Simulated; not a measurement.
# Sc2Au2Si2, revPBE: a self-consistent calculation at fixed positions

Program: an electronic-structure code (development build), plane waves with its own PAW datasets. The cell is strained, with displaced atoms. It was generated, and needn't be a real material.

## Input

Lengths are in Å, energies in eV and positions fractional. Keys for the starting density, mixing and convergence are left out.

```yaml
crystal:
  lattice:
    - [4.203778, 0.049825, 0.062261]
    - [-2.058739, 3.731995, -0.08547]
    - [0.100561, -0.101344, 6.567357]
  atoms:
    - { symbol: Sc, position: [0.026437, 0.008351, 0.492187] }
    - { symbol: Au, position: [0.648147, 0.3141, 0.221333] }
    - { symbol: Au, position: [0.660863, 0.313699, 0.781794] }
    - { symbol: Sc, position: [0.003002, 0.978268, 0.005782] }
    - { symbol: Si, position: [0.341943, 0.707662, 0.301909] }
    - { symbol: Si, position: [0.342582, 0.664934, 0.702699] }
kpoints:
  mp_grid: { grid: [5, 5, 3], shift: [0.0, 0.0, 0.5] }
magnetization:
  spin_polarized: false
scf:
  occupations: { method: fermi_dirac }
  lower_state_search: "off"
hamiltonian:
  pseudopotentials: { kind: paw }
  xc: revpbe
basis:
  ecutwfc: 420
```

## Result

- Free energy: -31876.5902 eV per cell, -5312.7650 eV per atom (its zero depends on the PAW datasets)
- Energy extrapolated to zero smearing: -31876.5642 eV per cell
- Valence electrons: 68
- k-points at the start of the run: 38
- Spin: not polarised

Electrons near each atom are the smooth valence density's integral over a sphere (radii in Å: Sc 1.40, Au 1.40, Si 1.40). The spheres may overlap, only waves up to 11 Å⁻¹ are summed, and the values aren't ionic charges.

| Atom | Electrons |
|---|---|
| Sc 1 | 9.70 |
| Au 2 | 18.16 |
| Au 3 | 18.11 |
| Sc 4 | 9.58 |
| Si 5 | 3.65 |
| Si 6 | 3.55 |

Long-wave Fourier components of the smooth valence density, as the integral over the cell of the density times exp(-iG·r), in electrons:

| h k l | d, Å | Re | Im |
|---|---|---|---|
| 0 0 1 | 6.563 | 4.52 | -0.85 |
| 0 1 0 | 3.755 | 2.72 | -21.6 |
| 1 0 0 | 3.705 | -2.65 | 18.3 |
| 1 -1 0 | 3.630 | -1.96 | -22.0 |
| 0 1 -1 | 3.303 | -1.75 | -3.04 |
| 0 0 2 | 3.281 | -12.0 | 0.71 |
| 1 0 1 | 3.243 | -2.71 | 5.85 |
| 1 -1 1 | 3.233 | -2.98 | -5.99 |
| 0 1 1 | 3.217 | -1.48 | -4.67 |
| 1 0 -1 | 3.210 | -1.54 | 5.29 |
| 1 -1 -1 | 3.122 | -1.24 | -3.61 |
| 0 1 -2 | 2.509 | 17.6 | 16.1 |
| 1 -1 2 | 2.486 | 20.6 | 12.5 |
| 1 0 2 | 2.471 | 20.4 | -14.7 |

This state isn't known to be the ground state.
